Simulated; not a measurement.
# P, a composed functional: a self-consistent calculation at fixed positions

Program: an electronic-structure code (development build), plane waves with its own PAW datasets. The system is an isolated atom, molecule or cluster in a periodic box.

## Input

Lengths are in Å, energies in eV and positions fractional. Keys for the starting density, mixing and convergence are left out.

```yaml
crystal:
  lattice:
    - [7.641724, 0.0, 0.0]
    - [0.0, 7.297443, 0.0]
    - [0.0, 0.0, 7.589475]
  atoms:
    - { symbol: P, position: [0.5, 0.5, 0.5], spin: 3.0 }
kpoints:
  mp_grid: { grid: [1, 1, 1], shift: [0.0, 0.0, 0.0] }
magnetization:
  spin_polarized: true
scf:
  occupations: { method: gaussian, width: 0.0713 }
hamiltonian:
  pseudopotentials: { kind: paw }
  xc: { exchange: r2scan, correlation: pbe }
basis:
  ecutwfc: 500
```

## Result

- Free energy: -755.6990 eV per cell, -755.6990 eV per atom (its zero depends on the PAW datasets)
- Energy extrapolated to zero smearing: -755.6990 eV per cell
- Valence electrons: 5
- k-points at the start of the run: 1
- Spin: collinear
- Total spin moment of the cell: about 3.0 μB

Electrons near each atom are the smooth valence density's integral over a sphere (radii in Å: P 1.39). The spheres may overlap, only waves up to 11 Å⁻¹ are summed, and the values aren't ionic charges. The spin moments are the program's own, from other spheres that don't overlap.

| Atom | Electrons | Spin moment, μB |
|---|---|---|
| P 1 | 3.75 | 2.99 |

Long-wave Fourier components of the smooth valence density, as its integral over the cell times exp(-iG·r), in electrons:

| h k l | d, Å | Re | Im |
|---|---|---|---|
| 1 0 0 | 7.642 | -4.22 | 0.00 |
| 0 0 1 | 7.590 | -4.21 | 0.00 |
| 0 1 0 | 7.297 | -4.15 | 0.00 |
| 1 0 1 | 5.385 | 3.55 | 0.00 |
| 1 0 -1 | 5.385 | 3.55 | 0.00 |
| 1 1 0 | 5.278 | 3.50 | 0.00 |
| 1 -1 0 | 5.278 | 3.50 | 0.00 |
| 0 1 1 | 5.260 | 3.50 | 0.00 |
| 0 1 -1 | 5.260 | 3.50 | 0.00 |
| 1 1 1 | 4.333 | -2.96 | 0.00 |
| 1 1 -1 | 4.333 | -2.96 | 0.00 |
| 1 -1 1 | 4.333 | -2.96 | 0.00 |
| 1 -1 -1 | 4.333 | -2.96 | 0.00 |
| 2 0 0 | 3.821 | 2.54 | 0.00 |

This state isn't known to be the ground state.
